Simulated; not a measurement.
# C4Cl12F12Si4, PBE: a self-consistent calculation at fixed positions

Program: an electronic-structure code (development build), plane waves with its own PAW datasets. The cell is a slab in vacuum. It was generated, and needn't be a real material.

## Input

Lengths are in Å, energies in eV and positions fractional. Keys for the starting density, mixing and convergence are left out.

```yaml
crystal:
  lattice:
    - [7.844554, 0.0, 0.0]
    - [0.638138, -6.198975, 0.0]
    - [0.0, 0.0, 30.98153506]
  atoms:
    - { symbol: C, position: [0.404233, 0.252497, 0.34610418] }
    - { symbol: C, position: [0.55494, 0.294046, 0.58389418] }
    - { symbol: C, position: [0.736559, 0.784018, 0.41539372] }
    - { symbol: C, position: [0.888397, 0.822631, 0.65348964] }
    - { symbol: Cl, position: [0.437313, 0.233386, 0.48707066] }
    - { symbol: Cl, position: [0.586177, 0.272412, 0.72564303] }
    - { symbol: Cl, position: [0.154338, 0.83194, 0.42838818] }
    - { symbol: Cl, position: [0.298992, 0.872192, 0.66516015] }
    - { symbol: Cl, position: [0.705935, 0.810392, 0.27435697] }
    - { symbol: Cl, position: [0.853357, 0.851022, 0.51157539] }
    - { symbol: Cl, position: [0.990171, 0.202591, 0.33207283] }
    - { symbol: Cl, position: [0.140213, 0.248497, 0.57085344] }
    - { symbol: F, position: [0.427001, 0.039892, 0.3496013] }
    - { symbol: F, position: [0.566462, 0.081023, 0.58648724] }
    - { symbol: F, position: [0.723157, 0.004898, 0.41149812] }
    - { symbol: F, position: [0.868418, 0.037698, 0.64879967] }
    - { symbol: Cl, position: [0.198268, 0.647602, 0.30244195] }
    - { symbol: Cl, position: [0.342571, 0.683722, 0.53988318] }
    - { symbol: Cl, position: [0.948669, 0.39986, 0.45764716] }
    - { symbol: Cl, position: [0.094789, 0.433421, 0.69746808] }
    - { symbol: Si, position: [0.220045, 0.321012, 0.30640267] }
    - { symbol: Si, position: [0.366778, 0.370651, 0.54499561] }
    - { symbol: Si, position: [0.922884, 0.712772, 0.45343278] }
    - { symbol: Si, position: [0.073171, 0.750276, 0.69079346] }
    - { symbol: F, position: [0.560798, 0.324673, 0.32972656] }
    - { symbol: F, position: [0.710235, 0.369516, 0.56910359] }
    - { symbol: F, position: [0.780966, 0.700407, 0.37583189] }
    - { symbol: F, position: [0.92703, 0.742385, 0.61377871] }
    - { symbol: F, position: [0.584378, 0.714423, 0.43063591] }
    - { symbol: F, position: [0.725611, 0.754923, 0.66791946] }
    - { symbol: F, position: [0.368423, 0.337067, 0.38475166] }
    - { symbol: F, position: [0.511684, 0.375423, 0.62330947] }
kpoints:
  mp_grid: { grid: [3, 3, 1], shift: [0.5, 0.5, 0.0] }
magnetization:
  spin_polarized: false
scf:
  occupations: { method: fermi_dirac, width: 0.0106 }
  lower_state_search: "off"
hamiltonian:
  pseudopotentials: { kind: paw }
  xc: pbe
efield:
  axis: 3
  dipole_correction: true
basis:
  ecutwfc: 420
```

## Result

- Free energy: -26202.4737 eV per cell, -818.8273 eV per atom (its zero depends on the PAW datasets)
- Energy extrapolated to zero smearing: -26202.4581 eV per cell
- Valence electrons: 200
- k-points at the start of the run: 5
- Spin: not polarised

Electrons near each atom are the smooth valence density's integral over a sphere (radii in Å: C 1.06, Cl 1.28, F 0.96, Si 1.40). The spheres may overlap, only waves up to 11 Å⁻¹ are summed, and the values aren't ionic charges.

| Atom | Electrons |
|---|---|
| C 1 | 5.41 |
| C 2 | 5.37 |
| C 3 | 5.24 |
| C 4 | 5.24 |
| Cl 5 | 6.28 |
| Cl 6 | 5.98 |
| Cl 7 | 6.20 |
| Cl 8 | 6.16 |
| Cl 9 | 5.97 |
| Cl 10 | 6.28 |
| Cl 11 | 6.15 |
| Cl 12 | 6.21 |
| F 13 | 6.87 |
| F 14 | 6.87 |
| F 15 | 6.82 |
| F 16 | 6.84 |
| Cl 17 | 6.24 |
| Cl 18 | 6.35 |
| Cl 19 | 6.35 |
| Cl 20 | 6.27 |
| Si 21 | 3.71 |
| Si 22 | 4.41 |
| Si 23 | 4.43 |
| Si 24 | 3.89 |
| F 25 | 6.74 |
| F 26 | 6.76 |
| F 27 | 6.81 |
| F 28 | 6.83 |
| F 29 | 6.78 |
| F 30 | 6.72 |
| F 31 | 6.85 |
| F 32 | 6.83 |

Long-wave Fourier components of the smooth valence density, as the integral over the cell of the density times exp(-iG·r), in electrons:

| h k l | d, Å | Re | Im |
|---|---|---|---|
| 0 0 1 | 30.982 | -135 | -0.60 |
| 0 0 2 | 15.491 | 10.7 | 0.16 |
| 0 0 3 | 10.327 | 54.8 | 0.78 |
| 1 0 0 | 7.803 | -15.1 | 19.2 |
| 0 0 4 | 7.745 | -36.2 | -0.85 |
| 1 0 1 | 7.567 | 5.13 | -6.06 |
| 1 0 -1 | 7.567 | 16.6 | -21.9 |
| 1 0 2 | 6.969 | 2.60 | -3.95 |
| 1 0 -2 | 6.969 | -8.72 | 12.2 |
| 1 0 3 | 6.226 | -0.05 | 0.48 |
| 1 0 -3 | 6.226 | -5.03 | 6.30 |
| 0 1 0 | 6.199 | 1.38 | -0.38 |
| 0 0 5 | 6.196 | -0.15 | -0.17 |
| 0 1 1 | 6.079 | -0.38 | -0.58 |

This state isn't known to be the ground state.
